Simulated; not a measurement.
# CoPt2Cr, a composed functional: a self-consistent calculation at fixed positions

Program: an electronic-structure code (development build), plane waves with its own PAW datasets. The cell matches entry 1525473 of the Crystallography Open Database, at 1.005 times its volume per atom.

## Input

Lengths are in Å, energies in eV and positions fractional. Keys for the starting density, mixing and convergence are left out.

```yaml
crystal:
  lattice:
    - [3.82551948, 0.0, 0.0]
    - [0.0, 3.82551948, 0.0]
    - [0.0, 0.0, 3.75239486]
  atoms:
    - { symbol: Co, position: [0.5, 0.5, 0.0] }
    - { symbol: Pt, position: [0.0, 0.5, 0.5] }
    - { symbol: Pt, position: [0.5, 0.0, 0.5] }
    - { symbol: Cr, position: [0.0, 0.0, 0.0] }
kpoints:
  mp_grid: { grid: [5, 5, 5], shift: [0.0, 0.0, 0.5] }
magnetization:
  spin_polarized: false
scf:
  occupations: { method: fermi_dirac }
  lower_state_search: "off"
hamiltonian:
  pseudopotentials: { kind: paw }
  xc: { exchange: pbe, correlation: pbe }
basis:
  ecutwfc: 420
```

## Result

- Free energy: -33550.1221 eV per cell, -8387.5305 eV per atom (its zero depends on the PAW datasets)
- Energy extrapolated to zero smearing: -33549.9846 eV per cell
- Valence electrons: 67
- k-points at the start of the run: 18
- Spin: not polarised

Electrons near each atom are the smooth valence density's integral over a sphere (radii in Å: Co 1.39, Pt 1.40, Cr 1.40). The spheres may overlap, only waves up to 11 Å⁻¹ are summed, and the values aren't ionic charges.

| Atom | Electrons |
|---|---|
| Co 1 | 16.78 |
| Pt 2 | 17.20 |
| Pt 3 | 17.20 |
| Cr 4 | 13.51 |

Long-wave Fourier components of the smooth valence density, as its integral over the cell times exp(-iG·r), in electrons:

| h k l | d, Å | Re | Im |
|---|---|---|---|
| 0 1 0 | 3.825 | -3.26 | 0.00 |
| 1 0 0 | 3.825 | -3.26 | 0.00 |
| 0 0 1 | 3.752 | -1.18 | 0.00 |
| 1 1 0 | 2.705 | 1.07 | 0.00 |
| 1 -1 0 | 2.705 | 1.07 | 0.00 |
| 0 1 1 | 2.679 | -3.22 | 0.00 |
| 0 1 -1 | 2.679 | -3.22 | 0.00 |
| 1 0 1 | 2.679 | -3.22 | 0.00 |
| 1 0 -1 | 2.679 | -3.22 | 0.00 |
| 1 1 1 | 2.194 | 32.2 | 0.00 |
| 1 1 -1 | 2.194 | 32.2 | 0.00 |
| 1 -1 1 | 2.194 | 32.2 | 0.00 |
| 1 -1 -1 | 2.194 | 32.2 | 0.00 |
| 0 2 0 | 1.913 | 27.1 | 0.00 |

This state isn't known to be the ground state.
